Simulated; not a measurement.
# B2F5, r2SCAN: a self-consistent calculation at fixed positions

Program: an electronic-structure code (development build), plane waves with its own PAW datasets. The cell is a crystal's, with a point defect. It was generated, and needn't be a real material.

## Input

Lengths are in Å, energies in eV and positions fractional. Keys for the starting density, mixing and convergence are left out.

```yaml
crystal:
  lattice:
    - [4.686643, -0.019599, -0.040764]
    - [-2.360294, 4.018474, 0.037721]
    - [-0.043838, 0.021531, 4.87294]
  atoms:
    - { symbol: B, position: [0.31347, 0.66932, 0.235407] }
    - { symbol: B, position: [0.692322, 0.337347, 0.745824] }
    - { symbol: F, position: [0.321418, 0.353282, 0.764667] }
    - { symbol: F, position: [0.987916, 0.299201, 0.253217] }
    - { symbol: F, position: [0.709903, 0.016043, 0.761036] }
    - { symbol: F, position: [0.658336, 0.651967, 0.240536] }
    - { symbol: F, position: [0.970315, 0.636319, 0.735493] }
kpoints:
  mp_grid: { grid: [5, 5, 4], shift: [0.0, 0.0, 0.0] }
magnetization:
  spin_polarized: false
scf:
  occupations: { method: fermi_dirac }
  lower_state_search: "off"
hamiltonian:
  pseudopotentials: { kind: paw }
  xc: r2scan
basis:
  ecutwfc: 500
```

## Result

- Free energy: -4358.0164 eV per cell, -622.5738 eV per atom (its zero depends on the PAW datasets)
- Energy extrapolated to zero smearing: -4357.9623 eV per cell
- Valence electrons: 41
- k-points at the start of the run: 51
- Spin: not polarised

Electrons near each atom are the smooth valence density's integral over a sphere (radii in Å: B 1.15, F 0.96). The spheres may overlap, only waves up to 11 Å⁻¹ are summed, and the values aren't ionic charges.

| Atom | Electrons |
|---|---|
| B 1 | 2.34 |
| B 2 | 3.72 |
| F 3 | 6.62 |
| F 4 | 6.65 |
| F 5 | 6.68 |
| F 6 | 6.64 |
| F 7 | 6.82 |

Long-wave Fourier components of the smooth valence density, as its integral over the cell times exp(-iG·r), in electrons:

| h k l | d, Å | Re | Im |
|---|---|---|---|
| 0 0 1 | 4.872 | 0.84 | 6.27 |
| 1 -1 0 | 4.060 | 2.92 | 7.18 |
| 1 0 0 | 4.031 | 3.49 | 7.06 |
| 0 1 0 | 4.008 | -8.40 | -1.65 |
| 1 -1 -1 | 3.150 | -4.09 | 3.52 |
| 1 0 -1 | 3.123 | -2.86 | 0.80 |
| 0 1 1 | 3.109 | 2.11 | 2.99 |
| 1 0 1 | 3.089 | 0.56 | -0.86 |
| 1 -1 1 | 3.089 | 5.88 | -1.79 |
| 0 1 -1 | 3.083 | -1.61 | -3.68 |
| 0 0 2 | 2.436 | -25.0 | 0.11 |
| 2 -1 0 | 2.343 | -9.93 | -3.45 |
| 1 -2 0 | 2.330 | -12.2 | 5.07 |
| 1 1 0 | 2.313 | -8.13 | 2.53 |

This state isn't known to be the ground state.
